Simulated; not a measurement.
# U2B2N2, PBE: a self-consistent calculation at fixed positions

Program: an electronic-structure code (development build), plane waves with its own PAW datasets. The cell matches entry 1511244 of the Crystallography Open Database, at 1.009 times its volume per atom.

## Input

Lengths are in Å, energies in eV and positions fractional. Keys for the starting density, mixing and convergence are left out.

```yaml
crystal:
  lattice:
    - [3.595962, 0.0, 0.0]
    - [1.797981, -5.931567, 0.0]
    - [0.0, 0.0, -3.335475]
  atoms:
    - { symbol: U, position: [0.1386, 0.7228, 0.75] }
    - { symbol: U, position: [0.8614, 0.2772, 0.25] }
    - { symbol: B, position: [0.4624, 0.0752, 0.75] }
    - { symbol: B, position: [0.5376, 0.9248, 0.25] }
    - { symbol: "N", position: [0.3357, 0.3286, 0.75] }
    - { symbol: "N", position: [0.6643, 0.6714, 0.25] }
kpoints:
  mp_grid: { grid: [5, 3, 5], shift: [0.0, 0.0, 0.5] }
magnetization:
  spin_polarized: false
scf:
  occupations: { method: fermi_dirac, width: 0.0227 }
  lower_state_search: "off"
hamiltonian:
  pseudopotentials: { kind: paw }
  xc: pbe
basis:
  ecutwfc: 420
```

## Result

- Free energy: -29267.1286 eV per cell, -4877.8548 eV per atom (its zero depends on the PAW datasets)
- Energy extrapolated to zero smearing: -29267.1216 eV per cell
- Valence electrons: 44
- k-points at the start of the run: 24
- Spin: not polarised

Electrons near each atom are the smooth valence density's integral over a sphere (radii in Å: U 1.40, B 1.15, N 1.02). The spheres may overlap, only waves up to 11 Å⁻¹ are summed, and the values aren't ionic charges.

| Atom | Electrons |
|---|---|
| U 1 | 11.07 |
| U 2 | 11.07 |
| B 3 | 3.49 |
| B 4 | 3.49 |
| N 5 | 5.12 |
| N 6 | 5.12 |

Long-wave Fourier components of the smooth valence density, as the integral over the cell of the density times exp(-iG·r), in electrons:

| h k l | d, Å | Re | Im |
|---|---|---|---|
| 0 1 0 | 5.932 | -3.50 | 0.00 |
| 1 0 0 | 3.441 | 1.67 | 0.00 |
| 1 1 0 | 3.441 | 1.67 | 0.00 |
| 0 2 0 | 2.966 | -11.9 | 0.00 |
| 0 1 1 | 2.907 | -3.16 | 0.00 |
| 0 1 -1 | 2.907 | 3.16 | 0.00 |
| 1 2 0 | 2.660 | -3.06 | 0.00 |
| 1 -1 0 | 2.660 | -3.06 | 0.00 |
| 1 0 1 | 2.395 | 10.2 | 0.00 |
| 1 0 -1 | 2.395 | -10.2 | 0.00 |
| 1 1 1 | 2.395 | -10.2 | 0.00 |
| 1 1 -1 | 2.395 | 10.2 | 0.00 |
| 0 2 1 | 2.216 | -1.14 | 0.00 |
| 0 2 -1 | 2.216 | 1.14 | 0.00 |

This state isn't known to be the ground state.
